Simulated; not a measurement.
# Os3Ti3, PBEsol +U: a self-consistent calculation at fixed positions

Program: an electronic-structure code (development build), plane waves with its own PAW datasets. The cell is a slab in vacuum. It was generated, and needn't be a real material.

## Input

Lengths are in Å, energies in eV and positions fractional. Keys for the starting density, mixing and convergence are left out.

```yaml
crystal:
  lattice:
    - [3.163092, 0.0, 0.0]
    - [0.003723, 4.419258, 0.0]
    - [0.0, 0.0, 21.59215573]
  atoms:
    - { symbol: Os, position: [0.028056, 0.74653, 0.39366148], spin: 2.0 }
    - { symbol: Os, position: [0.031724, 0.25143, 0.49666843], spin: 2.0 }
    - { symbol: Os, position: [0.061178, 0.732173, 0.60633852], spin: 2.0 }
    - { symbol: Ti, position: [0.566748, 0.27142, 0.39405512], spin: 1.0 }
    - { symbol: Ti, position: [0.503568, 0.700618, 0.50823565], spin: 1.0 }
    - { symbol: Ti, position: [0.517057, 0.227218, 0.60237507], spin: 1.0 }
kpoints:
  mp_grid: { grid: [6, 4, 1], shift: [0.0, 0.0, 0.0] }
magnetization:
  spin_polarized: true
scf:
  occupations: { method: fermi_dirac }
hamiltonian:
  pseudopotentials: { kind: paw }
  xc: pbesol
  hubbard:
    projectors: all-electron-ortho-atomic
    sites:
      - { species: Os, l: d, u: 2.8, j: 0.61 }
      - { species: Ti, l: d, u: 2.88, j: 0.93 }
efield:
  axis: 3
  dipole_correction: true
  amplitude: 0.214
basis:
  ecutwfc: 420
```

## Result

- Free energy: -41160.0060 eV per cell, -6860.0010 eV per atom (its zero depends on the PAW datasets)
- Energy extrapolated to zero smearing: -41159.9348 eV per cell
- Valence electrons: 84
- k-points at the start of the run: 14
- Spin: collinear
- Total spin moment of the cell: about 0.0 μB

Electrons near each atom are the smooth valence density's integral over a sphere (radii in Å: Os 1.40, Ti 1.40). The spheres may overlap, only waves up to 11 Å⁻¹ are summed, and the values aren't ionic charges. The spin moments are the program's own, from other spheres that don't overlap.

| Atom | Electrons | Spin moment, μB |
|---|---|---|
| Os 1 | 14.70 | 0.73 |
| Os 2 | 14.92 | 0.36 |
| Os 3 | 14.82 | 0.54 |
| Ti 4 | 10.89 | -0.53 |
| Ti 5 | 11.13 | -0.21 |
| Ti 6 | 10.89 | -0.67 |

Long-wave Fourier components of the smooth valence density, as its integral over the cell times exp(-iG·r), in electrons:

| h k l | d, Å | Re | Im |
|---|---|---|---|
| 0 0 1 | 21.592 | -71.3 | 0.04 |
| 0 0 2 | 10.796 | 39.6 | -0.39 |
| 0 0 3 | 7.197 | -4.79 | 1.05 |
| 0 0 4 | 5.398 | -17.9 | -1.75 |
| 0 1 0 | 4.419 | -4.56 | 2.82 |
| 0 1 1 | 4.330 | 3.34 | -0.50 |
| 0 1 -1 | 4.330 | 4.96 | -2.00 |
| 0 0 5 | 4.318 | 21.0 | 2.12 |
| 0 1 2 | 4.090 | -1.73 | -3.58 |
| 0 1 -2 | 4.090 | -4.54 | -1.36 |
| 0 1 3 | 3.766 | 0.31 | 6.95 |
| 0 1 -3 | 3.766 | 3.72 | 5.17 |
| 0 0 6 | 3.599 | -7.41 | -1.99 |
| 0 1 4 | 3.420 | 0.55 | -7.70 |

This state isn't known to be the ground state.
